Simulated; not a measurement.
# F6KHoCs2, a composed functional: a self-consistent calculation at fixed positions

Program: an electronic-structure code (development build), plane waves with its own PAW datasets. The cell is a known structure type with other elements put in, at an estimated volume. It was generated, and needn't be a real material.

## Input

Lengths are in Å, energies in eV and positions fractional. Keys for the starting density, mixing and convergence are left out.

```yaml
crystal:
  lattice:
    - [0.0, 4.651168, 4.651168]
    - [4.651168, 0.0, 4.651168]
    - [4.651168, 4.651168, 0.0]
  atoms:
    - { symbol: F, position: [0.775, 0.225, 0.225] }
    - { symbol: F, position: [0.225, 0.775, 0.225] }
    - { symbol: F, position: [0.225, 0.775, 0.775] }
    - { symbol: F, position: [0.775, 0.225, 0.775] }
    - { symbol: F, position: [0.225, 0.225, 0.775] }
    - { symbol: F, position: [0.775, 0.775, 0.225] }
    - { symbol: K, position: [0.5, 0.5, 0.5] }
    - { symbol: Ho, position: [0.0, 0.0, 0.0] }
    - { symbol: Cs, position: [0.25, 0.25, 0.25] }
    - { symbol: Cs, position: [0.75, 0.75, 0.75] }
kpoints:
  mp_grid: { grid: [4, 4, 4], shift: [0.0, 0.0, 0.0] }
magnetization:
  spin_polarized: false
scf:
  occupations: { method: fermi_dirac }
  lower_state_search: "off"
hamiltonian:
  pseudopotentials: { kind: paw }
  xc: { exchange: b88, correlation: pbe }
basis:
  ecutwfc: 420
```

## Result

- Free energy: -29152.1122 eV per cell, -2915.2112 eV per atom (its zero depends on the PAW datasets)
- Energy extrapolated to zero smearing: -29151.7262 eV per cell
- Valence electrons: 90
- k-points at the start of the run: 8
- Spin: not polarised

Electrons near each atom are the smooth valence density's integral over a sphere (radii in Å: F 0.96, K 1.40, Ho 1.40, Cs 1.40). The spheres may overlap, only waves up to 11 Å⁻¹ are summed, and the values aren't ionic charges.

| Atom | Electrons |
|---|---|
| F 1 | 6.73 |
| F 2 | 6.73 |
| F 3 | 6.73 |
| F 4 | 6.73 |
| F 5 | 6.73 |
| F 6 | 6.73 |
| K 7 | 7.91 |
| Ho 8 | 19.42 |
| Cs 9 | 6.70 |
| Cs 10 | 6.70 |

Long-wave Fourier components of the smooth valence density, as its integral over the cell times exp(-iG·r), in electrons:

| h k l | d, Å | Re | Im |
|---|---|---|---|
| 0 1 0 | 5.371 | 16.7 | 0.00 |
| 1 0 0 | 5.371 | 16.7 | 0.00 |
| 1 1 1 | 5.371 | 16.7 | 0.00 |
| 0 0 1 | 5.371 | 16.7 | 0.00 |
| 0 1 1 | 4.651 | 26.3 | 0.00 |
| 1 0 1 | 4.651 | 26.3 | 0.00 |
| 1 1 0 | 4.651 | 26.3 | 0.00 |
| 1 2 1 | 3.289 | 16.5 | 0.00 |
| 1 -1 0 | 3.289 | 16.5 | 0.00 |
| 2 1 1 | 3.289 | 16.5 | 0.00 |
| 0 1 -1 | 3.289 | 16.5 | 0.00 |
| 1 0 -1 | 3.289 | 16.5 | 0.00 |
| 1 1 2 | 3.289 | 16.5 | 0.00 |
| 0 2 1 | 2.805 | 6.63 | 0.00 |

This state isn't known to be the ground state.
